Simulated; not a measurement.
# IAu7Y12, a composed functional: a self-consistent calculation at fixed positions

Program: an electronic-structure code (development build), plane waves with its own PAW datasets. The cell is a crystal's, with a point defect. It was generated, and needn't be a real material.

## Input

Lengths are in Å, energies in eV and positions fractional. Keys for the starting density, mixing and convergence are left out.

```yaml
crystal:
  lattice:
    - [8.373989, 0.012112, -0.00966]
    - [0.007428, 8.428413, 4.09589]
    - [-0.009367, 0.017346, 8.156]
  atoms:
    - { symbol: I, position: [0.626758, 0.134224, 0.437595] }
    - { symbol: Au, position: [0.634965, 0.162234, 0.920602] }
    - { symbol: Au, position: [0.892345, 0.629795, 0.195277] }
    - { symbol: Au, position: [0.85637, 0.611614, 0.69576] }
    - { symbol: Au, position: [0.37882, 0.87847, 0.075481] }
    - { symbol: Au, position: [0.374448, 0.867038, 0.572756] }
    - { symbol: Au, position: [0.150101, 0.357936, 0.334206] }
    - { symbol: Au, position: [0.115743, 0.369619, 0.792033] }
    - { symbol: "Y", position: [0.00813, 0.00368, 0.976868] }
    - { symbol: "Y", position: [0.989055, 0.007714, 0.504915] }
    - { symbol: "Y", position: [0.482182, 0.510682, 0.244682] }
    - { symbol: "Y", position: [0.490069, 0.500896, 0.748539] }
    - { symbol: "Y", position: [0.181344, 0.634671, 0.455236] }
    - { symbol: "Y", position: [0.161932, 0.663772, 0.919551] }
    - { symbol: "Y", position: [0.340086, 0.1825, 0.154014] }
    - { symbol: "Y", position: [0.343359, 0.152897, 0.692395] }
    - { symbol: "Y", position: [0.82727, 0.35467, 0.070277] }
    - { symbol: "Y", position: [0.842315, 0.326748, 0.564324] }
    - { symbol: "Y", position: [0.673596, 0.853457, 0.332541] }
    - { symbol: "Y", position: [0.654875, 0.841481, 0.828511] }
kpoints:
  mp_grid: { grid: [2, 2, 3], shift: [0.0, 0.5, 0.0] }
magnetization:
  spin_polarized: false
scf:
  occupations: { method: fermi_dirac }
  lower_state_search: "off"
hamiltonian:
  pseudopotentials: { kind: paw }
  xc: { exchange: b88, correlation: none }
basis:
  ecutwfc: 420
```

## Result

- Free energy: -144585.0722 eV per cell, -7229.2536 eV per atom (its zero depends on the PAW datasets)
- Energy extrapolated to zero smearing: -144584.6321 eV per cell
- Valence electrons: 282
- k-points at the start of the run: 6
- Spin: not polarised

Electrons near each atom are the smooth valence density's integral over a sphere (radii in Å: I 1.40, Au 1.40, Y 1.40). The spheres may overlap, only waves up to 11 Å⁻¹ are summed, and the values aren't ionic charges.

| Atom | Electrons |
|---|---|
| I 1 | 15.24 |
| Au 2 | 17.85 |
| Au 3 | 17.80 |
| Au 4 | 17.82 |
| Au 5 | 17.82 |
| Au 6 | 17.84 |
| Au 7 | 17.84 |
| Au 8 | 17.87 |
| Y 9 | 8.74 |
| Y 10 | 8.79 |
| Y 11 | 8.79 |
| Y 12 | 8.79 |
| Y 13 | 8.79 |
| Y 14 | 8.73 |
| Y 15 | 8.76 |
| Y 16 | 8.79 |
| Y 17 | 8.77 |
| Y 18 | 8.81 |
| Y 19 | 8.75 |
| Y 20 | 8.76 |

Long-wave Fourier components of the smooth valence density, as its integral over the cell times exp(-iG·r), in electrons:

| h k l | d, Å | Re | Im |
|---|---|---|---|
| 0 1 0 | 8.420 | -5.78 | -5.41 |
| 1 0 0 | 8.374 | -0.95 | -3.03 |
| 0 1 1 | 7.353 | 5.31 | -0.21 |
| 0 0 1 | 7.328 | -2.13 | 8.55 |
| 1 1 0 | 5.946 | -44.5 | -1.76 |
| 1 -1 0 | 5.929 | -45.5 | 2.02 |
| 1 -1 -1 | 5.527 | -2.56 | -7.74 |
| 1 0 -1 | 5.524 | -0.08 | 1.89 |
| 1 1 1 | 5.523 | 9.47 | 2.56 |
| 1 0 1 | 5.506 | -6.09 | 4.45 |
| 0 2 1 | 4.633 | -1.68 | -0.87 |
| 0 1 -1 | 4.615 | -0.62 | 0.28 |
| 0 2 0 | 4.210 | -5.20 | 2.26 |
| 2 0 0 | 4.187 | -3.77 | 6.42 |

This state isn't known to be the ground state.
